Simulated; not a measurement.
# Cu4P4Li8, PBE: a self-consistent calculation at fixed positions

Program: an electronic-structure code (development build), plane waves with its own PAW datasets. The cell is a slab in vacuum. It was generated, and needn't be a real material.

## Input

Lengths are in Å, energies in eV and positions fractional. Keys for the starting density, mixing and convergence are left out.

```yaml
crystal:
  lattice:
    - [4.0139, 0.0, 0.0]
    - [-0.009872, 7.612502, 0.0]
    - [0.0, 0.0, 15.745618]
  atoms:
    - { symbol: Cu, position: [0.232467, 0.793134, 0.09307] }
    - { symbol: Cu, position: [0.788553, 0.731271, 0.326984] }
    - { symbol: Cu, position: [0.199161, 0.272663, 0.1055] }
    - { symbol: Cu, position: [0.729861, 0.240716, 0.334168] }
    - { symbol: P, position: [0.766391, 0.681334, 0.183319] }
    - { symbol: P, position: [0.273667, 0.761743, 0.419244] }
    - { symbol: P, position: [0.73263, 0.242051, 0.040545] }
    - { symbol: P, position: [0.297068, 0.259668, 0.270924] }
    - { symbol: Li, position: [0.690674, 0.423441, 0.184109] }
    - { symbol: Li, position: [0.210826, 0.407097, 0.404826] }
    - { symbol: Li, position: [0.781338, 0.899001, 0.0286] }
    - { symbol: Li, position: [0.2128, 0.904889, 0.241585] }
    - { symbol: Li, position: [0.784995, 0.103396, 0.205918] }
    - { symbol: Li, position: [0.272365, 0.091095, 0.403817] }
    - { symbol: Li, position: [0.748603, 0.540999, 0.0326] }
    - { symbol: Li, position: [0.245724, 0.603325, 0.243506] }
kpoints:
  mp_grid: { grid: [5, 3, 1], shift: [0.0, 0.5, 0.0] }
magnetization:
  spin_polarized: false
scf:
  occupations: { method: fermi_dirac }
  lower_state_search: "off"
hamiltonian:
  pseudopotentials: { kind: paw }
  xc: pbe
basis:
  ecutwfc: 420
```

## Result

- Free energy: -31161.6171 eV per cell, -1947.6011 eV per atom (its zero depends on the PAW datasets)
- Energy extrapolated to zero smearing: -31161.5344 eV per cell
- Valence electrons: 120
- k-points at the start of the run: 8
- Spin: not polarised

Electrons near each atom are the smooth valence density's integral over a sphere (radii in Å: Cu 1.40, P 1.39, Li 1.40). The spheres may overlap, only waves up to 11 Å⁻¹ are summed, and the values aren't ionic charges.

| Atom | Electrons |
|---|---|
| Cu 1 | 18.35 |
| Cu 2 | 18.51 |
| Cu 3 | 18.64 |
| Cu 4 | 18.84 |
| P 5 | 4.69 |
| P 6 | 4.21 |
| P 7 | 4.55 |
| P 8 | 4.95 |
| Li 9 | 3.51 |
| Li 10 | 2.72 |
| Li 11 | 2.73 |
| Li 12 | 2.82 |
| Li 13 | 2.92 |
| Li 14 | 2.81 |
| Li 15 | 2.75 |
| Li 16 | 3.26 |

Long-wave Fourier components of the smooth valence density, as the integral over the cell of the density times exp(-iG·r), in electrons:

| h k l | d, Å | Re | Im |
|---|---|---|---|
| 0 0 1 | 15.746 | 17.2 | -83.3 |
| 0 0 2 | 7.873 | -11.3 | -5.07 |
| 0 1 0 | 7.612 | -0.91 | -1.29 |
| 0 1 1 | 6.854 | -0.50 | 0.70 |
| 0 1 -1 | 6.854 | 2.42 | -2.77 |
| 0 1 2 | 5.473 | 3.08 | 0.74 |
| 0 1 -2 | 5.473 | 2.84 | 1.87 |
| 0 0 3 | 5.248 | 25.1 | -32.8 |
| 0 1 3 | 4.321 | -0.27 | -2.88 |
| 0 1 -3 | 4.321 | 2.04 | 2.14 |
| 1 0 0 | 4.014 | 8.23 | 0.33 |
| 0 0 4 | 3.936 | -32.5 | -42.0 |
| 1 0 1 | 3.889 | 11.8 | -30.8 |
| 1 0 -1 | 3.889 | -1.64 | -20.1 |

This state isn't known to be the ground state.
